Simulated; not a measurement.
# Ag2B2Sr2, a composed functional: a self-consistent calculation at fixed positions

Program: an electronic-structure code (development build), plane waves with its own PAW datasets. The cell is a known structure type with other elements put in, at an estimated volume. It was generated, and needn't be a real material.

## Input

Lengths are in Å, energies in eV and positions fractional. Keys for the starting density, mixing and convergence are left out.

```yaml
crystal:
  lattice:
    - [2.139434, 3.705605, 0.0]
    - [-2.139434, 3.705605, 0.0]
    - [0.0, 0.0, 7.666379]
  atoms:
    - { symbol: Ag, position: [0.0, 0.0, 0.0] }
    - { symbol: Ag, position: [0.0, 0.0, 0.5] }
    - { symbol: B, position: [0.3333, 0.3334, 0.75] }
    - { symbol: B, position: [0.6666, 0.6667, 0.25] }
    - { symbol: Sr, position: [0.3333, 0.3334, 0.25] }
    - { symbol: Sr, position: [0.6666, 0.6667, 0.75] }
kpoints:
  mp_grid: { grid: [3, 3, 2], shift: [0, 0, 0] }
magnetization:
  spin_polarized: false
scf:
  occupations: { method: methfessel_paxton, width: 0.0197 }
hamiltonian:
  pseudopotentials: { kind: paw }
  xc:
    exchange: pbe
    correlation: pbe
    exx: { coeff: 0.111, omega: 0.256 }
basis:
  ecutwfc: 420
```

## Result

The hybrid ran on the mesh above. Its free energy and density were then corrected to a 5×5×3 mesh, by adding the change that a PBE run showed between the two meshes.

- Free energy: -22579.4735 eV per cell, -3763.2456 eV per atom (its zero depends on the PAW datasets)
- Valence electrons: 64
- k-points at the start of the run: 8
- Spin: not polarised

Electrons near each atom are the smooth valence density's integral over a sphere (radii in Å: Ag 1.40, B 1.15, Sr 1.40). The spheres may overlap, only waves up to 11 Å⁻¹ are summed, and the values aren't ionic charges.

| Atom | Electrons |
|---|---|
| Ag 1 | 18.00 |
| Ag 2 | 18.00 |
| B 3 | 2.34 |
| B 4 | 2.34 |
| Sr 5 | 8.30 |
| Sr 6 | 8.30 |

Long-wave Fourier components of the smooth valence density, as its integral over the cell times exp(-iG·r), in electrons:

| h k l | d, Å | Re | Im |
|---|---|---|---|
| 0 0 2 | 3.833 | 13.6 | 0.00 |
| 1 0 0 | 3.706 | 21.3 | 0.00 |
| 0 1 0 | 3.706 | 21.3 | 0.00 |
| 1 1 0 | 3.706 | 21.3 | 0.00 |
| 1 0 1 | 3.336 | -6.30 | 0.00 |
| 1 0 -1 | 3.336 | 6.30 | 0.00 |
| 0 1 1 | 3.336 | -6.30 | 0.00 |
| 0 1 -1 | 3.336 | 6.30 | 0.00 |
| 1 1 1 | 3.336 | 6.30 | 0.00 |
| 1 1 -1 | 3.336 | -6.30 | 0.00 |
| 0 1 2 | 2.664 | 27.9 | 0.00 |
| 0 1 -2 | 2.664 | 27.9 | 0.00 |
| 1 0 2 | 2.664 | 27.9 | 0.00 |
| 1 0 -2 | 2.664 | 27.9 | 0.00 |

This state isn't known to be the ground state.
